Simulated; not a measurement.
# Cl8Mo2Sc2, PBE: a self-consistent calculation at fixed positions

Program: an electronic-structure code (development build), plane waves with its own PAW datasets. The cell is a known structure type with other elements put in, then strained and with its atoms displaced. It was generated, and needn't be a real material.

## Input

Lengths are in Å, energies in eV and positions fractional. Keys for the starting density, mixing and convergence are left out.

```yaml
crystal:
  lattice:
    - [6.461791, -0.140381, 0.026619]
    - [-0.440315, 6.556949, -0.054968]
    - [-1.222965, 0.050564, 7.631998]
  atoms:
    - { symbol: Cl, position: [0.793732, 0.561739, 0.362412] }
    - { symbol: Cl, position: [0.201851, 0.409339, 0.630091] }
    - { symbol: Mo, position: [0.068514, 0.280695, 0.326993] }
    - { symbol: Mo, position: [0.962491, 0.716392, 0.661444] }
    - { symbol: Cl, position: [0.276812, 0.966453, 0.404341] }
    - { symbol: Cl, position: [0.764918, 0.065998, 0.596949] }
    - { symbol: Sc, position: [0.491966, 0.275014, 0.88631] }
    - { symbol: Sc, position: [0.49417, 0.719483, 0.159158] }
    - { symbol: Cl, position: [0.250274, 0.434212, 0.146973] }
    - { symbol: Cl, position: [0.740309, 0.575844, 0.858793] }
    - { symbol: Cl, position: [0.724785, 0.110896, 0.108113] }
    - { symbol: Cl, position: [0.240703, 0.884133, 0.901595] }
kpoints:
  mp_grid: { grid: [3, 3, 3], shift: [0.0, 0.5, 0.5] }
magnetization:
  spin_polarized: false
scf:
  occupations: { method: fermi_dirac }
  lower_state_search: "off"
hamiltonian:
  pseudopotentials: { kind: paw }
  xc: pbe
basis:
  ecutwfc: 420
```

## Result

- Free energy: -22827.8226 eV per cell, -1902.3186 eV per atom (its zero depends on the PAW datasets)
- Energy extrapolated to zero smearing: -22827.5328 eV per cell
- Valence electrons: 106
- k-points at the start of the run: 14
- Spin: not polarised

Electrons near each atom are the smooth valence density's integral over a sphere (radii in Å: Cl 1.28, Mo 1.40, Sc 1.40). The spheres may overlap, only waves up to 11 Å⁻¹ are summed, and the values aren't ionic charges.

| Atom | Electrons |
|---|---|
| Cl 1 | 6.24 |
| Cl 2 | 6.24 |
| Mo 3 | 12.58 |
| Mo 4 | 12.32 |
| Cl 5 | 6.16 |
| Cl 6 | 6.14 |
| Sc 7 | 9.42 |
| Sc 8 | 9.45 |
| Cl 9 | 6.50 |
| Cl 10 | 6.29 |
| Cl 11 | 6.25 |
| Cl 12 | 6.22 |

Long-wave Fourier components of the smooth valence density, as its integral over the cell times exp(-iG·r), in electrons:

| h k l | d, Å | Re | Im |
|---|---|---|---|
| 0 0 1 | 7.637 | -0.89 | -2.82 |
| 0 1 0 | 6.546 | -8.97 | -1.77 |
| 1 0 0 | 6.361 | 6.00 | -2.92 |
| 1 0 -1 | 5.306 | -17.3 | -2.97 |
| 0 1 -1 | 4.982 | 7.09 | -1.11 |
| 0 1 1 | 4.958 | -9.89 | 0.32 |
| 1 -1 0 | 4.778 | 1.64 | -0.65 |
| 1 0 1 | 4.555 | -29.0 | 3.34 |
| 1 1 0 | 4.373 | -9.74 | 0.51 |
| 1 -1 -1 | 4.272 | -27.7 | -1.38 |
| 1 1 -1 | 3.987 | 35.4 | 0.11 |
| 1 -1 1 | 3.860 | 25.3 | -1.81 |
| 0 0 2 | 3.818 | -9.04 | -0.26 |
| 1 1 1 | 3.628 | -12.3 | 3.43 |

This state isn't known to be the ground state.
